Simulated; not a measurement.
# Na2Ag2Ba2, a composed functional: a self-consistent calculation at fixed positions

Program: an electronic-structure code (development build), plane waves with its own PAW datasets. The cell is a known structure type with other elements put in, at an estimated volume. It was generated, and needn't be a real material.

## Input

Lengths are in Å, energies in eV and positions fractional. Keys for the starting density, mixing and convergence are left out.

```yaml
crystal:
  lattice:
    - [4.633648, 0.0, 0.0]
    - [-2.316824, 4.012862, 0.0]
    - [0.0, 0.0, 8.93582]
  atoms:
    - { symbol: Na, position: [0.3333, 0.6667, 0.25] }
    - { symbol: Na, position: [0.6666, 0.3333, 0.75] }
    - { symbol: Ag, position: [0.3333, 0.6667, 0.75] }
    - { symbol: Ag, position: [0.6666, 0.3333, 0.25] }
    - { symbol: Ba, position: [0.0, 0.0, 0.0] }
    - { symbol: Ba, position: [0.0, 0.0, 0.5] }
kpoints:
  mp_grid: { grid: [5, 5, 2], shift: [0.0, 0.0, 0.5] }
magnetization:
  spin_polarized: false
scf:
  occupations: { method: fermi_dirac }
  lower_state_search: "off"
hamiltonian:
  pseudopotentials: { kind: paw }
  xc: { exchange: b88, correlation: none }
basis:
  ecutwfc: 420
```

## Result

- Free energy: -29816.3250 eV per cell, -4969.3875 eV per atom (its zero depends on the PAW datasets)
- Energy extrapolated to zero smearing: -29816.2696 eV per cell
- Valence electrons: 76
- k-points at the start of the run: 9
- Spin: not polarised

Electrons near each atom are the smooth valence density's integral over a sphere (radii in Å: Na 1.40, Ag 1.40, Ba 1.40). The spheres may overlap, only waves up to 11 Å⁻¹ are summed, and the values aren't ionic charges.

| Atom | Electrons |
|---|---|
| Na 1 | 8.57 |
| Na 2 | 8.57 |
| Ag 3 | 18.14 |
| Ag 4 | 18.14 |
| Ba 5 | 7.39 |
| Ba 6 | 7.39 |

Long-wave Fourier components of the smooth valence density, as its integral over the cell times exp(-iG·r), in electrons:

| h k l | d, Å | Re | Im |
|---|---|---|---|
| 0 0 2 | 4.468 | -34.9 | 0.00 |
| 0 1 0 | 4.013 | -12.0 | 0.00 |
| 1 0 0 | 4.013 | -12.0 | -0.01 |
| 1 -1 0 | 4.013 | -12.0 | -0.01 |
| 0 1 1 | 3.661 | -12.4 | 0.00 |
| 0 1 -1 | 3.661 | 12.4 | 0.00 |
| 1 0 1 | 3.661 | 12.4 | 0.00 |
| 1 0 -1 | 3.661 | -12.4 | 0.00 |
| 1 -1 1 | 3.661 | -12.4 | 0.00 |
| 1 -1 -1 | 3.661 | 12.4 | 0.00 |
| 0 1 2 | 2.986 | 26.0 | 0.00 |
| 0 1 -2 | 2.986 | 26.0 | 0.00 |
| 1 0 2 | 2.986 | 26.0 | 0.01 |
| 1 0 -2 | 2.986 | 26.0 | 0.01 |

This state isn't known to be the ground state.
